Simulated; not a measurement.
# Ag2CoTeO6, r2SCAN with spin-orbit coupling: a self-consistent calculation at fixed positions

Program: an electronic-structure code (development build), plane waves with its own PAW datasets. The cell is a known structure type with other elements put in, at an estimated volume. It was generated, and needn't be a real material.

## Input

Lengths are in Å, energies in eV and positions fractional. Keys for the starting density, mixing and convergence are left out.

```yaml
crystal:
  lattice:
    - [-2.715829, 2.715829, 3.839609]
    - [2.715829, -2.715829, 3.839609]
    - [2.715829, 2.715829, -3.839609]
  atoms:
    - { symbol: Ag, position: [0.25, 0.75, 0.5] }
    - { symbol: Ag, position: [0.75, 0.25, 0.5] }
    - { symbol: Co, position: [0.0, 0.0, 0.0] }
    - { symbol: Te, position: [0.5, 0.5, 0.0] }
    - { symbol: O, position: [0.26145, 0.26145, 0.5229] }
    - { symbol: O, position: [0.26145, 0.73855, 0.0] }
    - { symbol: O, position: [0.73855, 0.73855, 0.4771] }
    - { symbol: O, position: [0.73855, 0.26145, 0.0] }
    - { symbol: O, position: [0.2596, 0.2596, 0.0] }
    - { symbol: O, position: [0.7404, 0.7404, 0.0] }
kpoints:
  mp_grid: { grid: [4, 4, 5], shift: [0.5, 0.5, 0.0] }
magnetization:
  noncollinear: true
  spin_orbit: true
scf:
  occupations: { method: fermi_dirac }
hamiltonian:
  pseudopotentials: { kind: paw_fr }
  xc: r2scan
basis:
  ecutwfc: 500
```

## Result

- Free energy: -30706.2544 eV per cell, -3070.6254 eV per atom (its zero depends on the PAW datasets)
- Energy extrapolated to zero smearing: -30706.1170 eV per cell
- Valence electrons: 107
- k-points at the start of the run: 26
- Spin: spinor wavefunctions, with every site's spin moment under 0.01 μB

Electrons near each atom are the smooth valence density's integral over a sphere (radii in Å: Ag 1.40, Co 1.39, Te 1.40, O 0.95). The spheres may overlap, only waves up to 11 Å⁻¹ are summed, and the values aren't ionic charges.

| Atom | Electrons |
|---|---|
| Ag 1 | 17.71 |
| Ag 2 | 17.71 |
| Co 3 | 16.83 |
| Te 4 | 16.21 |
| O 5 | 5.80 |
| O 6 | 5.80 |
| O 7 | 5.80 |
| O 8 | 5.80 |
| O 9 | 5.79 |
| O 10 | 5.79 |

Long-wave Fourier components of the smooth valence density, as its integral over the cell times exp(-iG·r), in electrons:

| h k l | d, Å | Re | Im |
|---|---|---|---|
| 0 1 0 | 4.434 | 0.38 | 0.00 |
| 0 1 -1 | 4.434 | 0.38 | 0.00 |
| 1 0 0 | 4.434 | 0.38 | 0.00 |
| 1 0 -1 | 4.434 | 0.38 | 0.00 |
| 0 0 1 | 3.841 | 5.53 | 0.00 |
| 1 -1 0 | 3.841 | 5.53 | 0.00 |
| 1 1 -1 | 3.840 | 5.50 | 0.00 |
| 1 -1 1 | 2.716 | 35.3 | 0.00 |
| 1 -1 -1 | 2.716 | 35.3 | 0.00 |
| 0 2 -1 | 2.715 | 35.3 | 0.00 |
| 1 1 0 | 2.715 | 35.3 | 0.00 |
| 1 1 -2 | 2.715 | 35.3 | 0.00 |
| 2 0 -1 | 2.715 | 35.3 | 0.00 |
| 0 1 1 | 2.316 | 4.09 | 0.00 |

A later search on this cell and these settings reached a state 96 meV per atom lower, so the state above isn't the ground state.
